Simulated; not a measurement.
# Tb6In2N2, r2SCAN: a self-consistent calculation at fixed positions

Program: an electronic-structure code (development build), plane waves with its own PAW datasets. The cell is strained, with displaced atoms. It was generated, and needn't be a real material.

## Input

Lengths are in Å, energies in eV and positions fractional. Keys for the starting density, mixing and convergence are left out.

```yaml
crystal:
  lattice:
    - [4.937544, 0.116465, -4.875103]
    - [0.021238, 4.869612, -0.095227]
    - [4.918881, -0.07399, 4.856441]
  atoms:
    - { symbol: Tb, position: [0.261801, 0.506041, 0.245902] }
    - { symbol: Tb, position: [0.730926, 0.496006, 0.749243] }
    - { symbol: Tb, position: [0.254911, 0.492438, 0.760427] }
    - { symbol: Tb, position: [0.753961, 0.472797, 0.248835] }
    - { symbol: Tb, position: [0.998462, 0.998519, 0.510502] }
    - { symbol: Tb, position: [0.501614, 0.993678, 0.002469] }
    - { symbol: In, position: [0.989359, 0.001177, 0.011797] }
    - { symbol: In, position: [0.498582, 0.017552, 0.494006] }
    - { symbol: "N", position: [0.005731, 0.501828, 0.501017] }
    - { symbol: "N", position: [0.502825, 0.494172, 0.996047] }
kpoints:
  mp_grid: { grid: [3, 4, 3], shift: [0.5, 0.0, 0.0] }
magnetization:
  spin_polarized: false
scf:
  occupations: { method: fermi_dirac, width: 0.0114 }
hamiltonian:
  pseudopotentials: { kind: paw }
  xc: r2scan
basis:
  ecutwfc: 500
```

## Result

- Free energy: -71711.3599 eV per cell, -7171.1360 eV per atom (its zero depends on the PAW datasets)
- Energy extrapolated to zero smearing: -71711.3459 eV per cell
- Valence electrons: 150
- k-points at the start of the run: 19
- Spin: not polarised

Electrons near each atom are the smooth valence density's integral over a sphere (radii in Å: Tb 1.40, In 1.40, N 1.02). The spheres may overlap, only waves up to 11 Å⁻¹ are summed, and the values aren't ionic charges.

| Atom | Electrons |
|---|---|
| Tb 1 | 16.83 |
| Tb 2 | 16.86 |
| Tb 3 | 16.83 |
| Tb 4 | 16.82 |
| Tb 5 | 16.81 |
| Tb 6 | 16.86 |
| In 7 | 11.55 |
| In 8 | 11.56 |
| N 9 | 4.82 |
| N 10 | 4.92 |

Long-wave Fourier components of the smooth valence density, as its integral over the cell times exp(-iG·r), in electrons:

| h k l | d, Å | Re | Im |
|---|---|---|---|
| 1 0 0 | 6.935 | -3.42 | 0.85 |
| 0 0 1 | 6.910 | 1.60 | -0.33 |
| 1 0 1 | 4.928 | -18.4 | -1.09 |
| 0 1 0 | 4.867 | -18.2 | -3.72 |
| 1 0 -1 | 4.863 | -18.6 | 0.46 |
| 1 1 0 | 4.049 | 5.43 | 1.87 |
| 0 1 -1 | 4.020 | -0.34 | 1.80 |
| 0 1 1 | 3.939 | -2.10 | 0.49 |
| 1 -1 0 | 3.922 | 0.24 | 0.42 |
| 1 1 -1 | 3.509 | -0.68 | 0.89 |
| 1 1 1 | 3.478 | -0.67 | -0.81 |
| 2 0 0 | 3.468 | -0.21 | 1.15 |
| 0 0 2 | 3.455 | -0.79 | -1.82 |
| 1 -1 1 | 3.448 | -0.44 | 8.11 |

This state isn't known to be the ground state.
